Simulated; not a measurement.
# Re3Ti3F, r2SCAN: a self-consistent calculation at fixed positions

Program: an electronic-structure code (development build), plane waves with its own PAW datasets. The cell is a stack of two films. It was generated, and needn't be a real material.

## Input

Lengths are in Å, energies in eV and positions fractional. Keys for the starting density, mixing and convergence are left out.

```yaml
crystal:
  lattice:
    - [2.792196, -0.011405, 0.007306]
    - [-0.397329, -2.713673, -0.005652]
    - [0.036758, 0.023654, 13.878116]
  atoms:
    - { symbol: Re, position: [0.104444, 0.963451, 0.078122] }
    - { symbol: Re, position: [0.162785, 0.995965, 0.34488] }
    - { symbol: Re, position: [0.18196, 0.008686, 0.652234] }
    - { symbol: Ti, position: [0.649342, 0.473746, 0.219619] }
    - { symbol: Ti, position: [0.611416, 0.504646, 0.521388] }
    - { symbol: Ti, position: [0.718098, 0.443738, 0.795651] }
    - { symbol: F, position: [0.205276, 0.615644, 0.951252] }
kpoints:
  mp_grid: { grid: [6, 7, 2], shift: [0.5, 0.5, 0.5] }
magnetization:
  spin_polarized: false
scf:
  occupations: { method: fermi_dirac }
  lower_state_search: "off"
hamiltonian:
  pseudopotentials: { kind: paw }
  xc: r2scan
basis:
  ecutwfc: 500
```

## Result

- Free energy: -40963.6599 eV per cell, -5851.9514 eV per atom (its zero depends on the PAW datasets)
- Energy extrapolated to zero smearing: -40963.5438 eV per cell
- Valence electrons: 88
- k-points at the start of the run: 42
- Spin: not polarised

Electrons near each atom are the smooth valence density's integral over a sphere (radii in Å: Re 1.40, Ti 1.40, F 0.96). The spheres may overlap, only waves up to 11 Å⁻¹ are summed, and the values aren't ionic charges.

| Atom | Electrons |
|---|---|
| Re 1 | 13.73 |
| Re 2 | 13.83 |
| Re 3 | 13.96 |
| Ti 4 | 11.58 |
| Ti 5 | 11.22 |
| Ti 6 | 10.99 |
| F 7 | 6.74 |

Long-wave Fourier components of the smooth valence density, as its integral over the cell times exp(-iG·r), in electrons:

| h k l | d, Å | Re | Im |
|---|---|---|---|
| 0 0 1 | 13.878 | -3.21 | -3.65 |
| 0 0 2 | 6.939 | -5.29 | -8.52 |
| 0 0 3 | 4.626 | 6.14 | -0.35 |
| 0 0 4 | 3.470 | 0.39 | -9.73 |
| 0 0 5 | 2.776 | -0.36 | 2.03 |
| 1 0 0 | 2.764 | 3.75 | -6.29 |
| 0 1 0 | 2.715 | -1.54 | 1.67 |
| 1 0 1 | 2.714 | 4.62 | -3.66 |
| 1 0 -1 | 2.709 | 8.29 | -1.56 |
| 0 1 -1 | 2.667 | -3.41 | 8.68 |
| 0 1 1 | 2.663 | -0.76 | -1.09 |
| 1 0 2 | 2.572 | 0.15 | -9.03 |
| 1 0 -2 | 2.564 | 3.10 | -6.94 |
| 0 1 -2 | 2.531 | 0.83 | 13.3 |

This state isn't known to be the ground state.
